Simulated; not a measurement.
# Pb2I2F2, LDA: a self-consistent calculation at fixed positions

Program: an electronic-structure code (development build), plane waves with its own PAW datasets. The cell is a slab in vacuum. It was generated, and needn't be a real material.

## Input

Lengths are in Å, energies in eV and positions fractional. Keys for the starting density, mixing and convergence are left out.

```yaml
crystal:
  lattice:
    - [9.04317, 0.0, 0.0]
    - [-0.050907, 4.294843, 0.0]
    - [0.0, 0.0, 19.16522633]
  atoms:
    - { symbol: Pb, position: [0.162431, 0.251024, 0.44351159] }
    - { symbol: Pb, position: [0.850232, 0.756049, 0.55648841] }
    - { symbol: I, position: [0.667832, 0.244148, 0.44444696] }
    - { symbol: I, position: [0.342447, 0.75758, 0.55466428] }
    - { symbol: F, position: [0.00377, 0.740239, 0.44365602] }
    - { symbol: F, position: [0.004986, 0.244876, 0.55533066] }
kpoints:
  mp_grid: { grid: [2, 4, 1], shift: [0.5, 0.0, 0.0] }
magnetization:
  spin_polarized: false
scf:
  occupations: { method: fermi_dirac }
  lower_state_search: "off"
hamiltonian:
  pseudopotentials: { kind: paw }
  xc: lda
efield:
  axis: 3
  dipole_correction: true
basis:
  ecutwfc: 420
```

## Result

- Free energy: -39504.2375 eV per cell, -6584.0396 eV per atom (its zero depends on the PAW datasets)
- Energy extrapolated to zero smearing: -39504.2373 eV per cell
- Valence electrons: 76
- k-points at the start of the run: 4
- Spin: not polarised

Electrons near each atom are the smooth valence density's integral over a sphere (radii in Å: Pb 1.40, I 1.40, F 0.96). The spheres may overlap, only waves up to 11 Å⁻¹ are summed, and the values aren't ionic charges.

| Atom | Electrons |
|---|---|
| Pb 1 | 11.69 |
| Pb 2 | 11.69 |
| I 3 | 15.02 |
| I 4 | 15.02 |
| F 5 | 6.59 |
| F 6 | 6.60 |

Long-wave Fourier components of the smooth valence density, as the integral over the cell of the density times exp(-iG·r), in electrons:

| h k l | d, Å | Re | Im |
|---|---|---|---|
| 0 0 1 | 19.165 | -70.4 | -0.13 |
| 0 0 2 | 9.583 | 54.9 | 0.21 |
| 1 0 0 | 9.043 | 11.2 | -0.39 |
| 1 0 1 | 8.178 | -8.13 | 0.37 |
| 1 0 -1 | 8.178 | -12.6 | 0.41 |
| 1 0 2 | 6.577 | 4.06 | -0.34 |
| 1 0 -2 | 6.577 | 12.1 | -0.41 |
| 0 0 3 | 6.388 | -33.4 | -0.20 |
| 1 0 3 | 5.218 | 0.37 | 0.29 |
| 1 0 -3 | 5.218 | -9.92 | 0.39 |
| 0 0 4 | 4.791 | 10.4 | 0.09 |
| 2 0 0 | 4.521 | -7.01 | 0.69 |
| 2 0 1 | 4.401 | -7.68 | 0.34 |
| 2 0 -1 | 4.401 | 20.6 | -1.66 |

This state isn't known to be the ground state.
